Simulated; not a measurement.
# Bi2Fe2O6, PBE: a self-consistent calculation at fixed positions

Program: an electronic-structure code (development build), plane waves with its own PAW datasets. The cell is disordered. It was generated, and needn't be a real material.

## Input

Lengths are in Å, energies in eV and positions fractional. Keys for the starting density, mixing and convergence are left out.

```yaml
crystal:
  lattice:
    - [4.922054, -1.128641, 1.206825]
    - [0.300285, 4.654386, 0.607502]
    - [-0.581942, 0.727688, 5.929992]
  atoms:
    - { symbol: Bi, position: [0.367775, 0.914488, 0.182391] }
    - { symbol: Bi, position: [0.558062, 0.238848, 0.524245] }
    - { symbol: Fe, position: [0.782192, 0.73452, 0.90831] }
    - { symbol: Fe, position: [0.258564, 0.642054, 0.69479] }
    - { symbol: O, position: [0.944928, 0.081332, 0.111069] }
    - { symbol: O, position: [0.120847, 0.467893, 0.100656] }
    - { symbol: O, position: [0.729236, 0.234065, 0.891646] }
    - { symbol: O, position: [0.950668, 0.596801, 0.347685] }
    - { symbol: O, position: [0.069606, 0.187414, 0.58472] }
    - { symbol: O, position: [0.706297, 0.763274, 0.517002] }
kpoints:
  mp_grid: { grid: [4, 4, 3], shift: [0.5, 0.5, 0.5] }
magnetization:
  spin_polarized: false
scf:
  occupations: { method: fermi_dirac }
  lower_state_search: "off"
hamiltonian:
  pseudopotentials: { kind: paw }
  xc: pbe
basis:
  ecutwfc: 420
```

## Result

- Free energy: -37137.0816 eV per cell, -3713.7082 eV per atom (its zero depends on the PAW datasets)
- Energy extrapolated to zero smearing: -37136.7945 eV per cell
- Valence electrons: 98
- k-points at the start of the run: 24
- Spin: not polarised

Electrons near each atom are the smooth valence density's integral over a sphere (radii in Å: Bi 1.40, Fe 1.40, O 0.95). The spheres may overlap, only waves up to 11 Å⁻¹ are summed, and the values aren't ionic charges.

| Atom | Electrons |
|---|---|
| Bi 1 | 12.63 |
| Bi 2 | 12.65 |
| Fe 3 | 14.98 |
| Fe 4 | 15.06 |
| O 5 | 5.33 |
| O 6 | 5.35 |
| O 7 | 5.41 |
| O 8 | 5.36 |
| O 9 | 5.35 |
| O 10 | 5.43 |

Long-wave Fourier components of the smooth valence density, as its integral over the cell times exp(-iG·r), in electrons:

| h k l | d, Å | Re | Im |
|---|---|---|---|
| 0 0 1 | 5.762 | -0.41 | 7.69 |
| 1 0 0 | 5.096 | 0.42 | 3.32 |
| 0 1 0 | 4.508 | -1.51 | 13.2 |
| 1 0 1 | 4.130 | 5.31 | 5.24 |
| 0 1 1 | 4.103 | -0.54 | -1.07 |
| 1 -1 0 | 3.675 | -9.44 | 2.20 |
| 1 0 -1 | 3.566 | 12.6 | 8.87 |
| 1 -1 -1 | 3.257 | 10.5 | -1.60 |
| 0 1 -1 | 3.174 | 9.04 | 18.0 |
| 1 1 0 | 3.140 | -5.24 | 6.35 |
| 1 1 1 | 3.138 | -16.9 | 3.42 |
| 1 -1 1 | 2.961 | -2.87 | 9.10 |
| 0 0 2 | 2.881 | 5.88 | -9.46 |
| 0 1 2 | 2.775 | -4.26 | -16.6 |

This state isn't known to be the ground state.
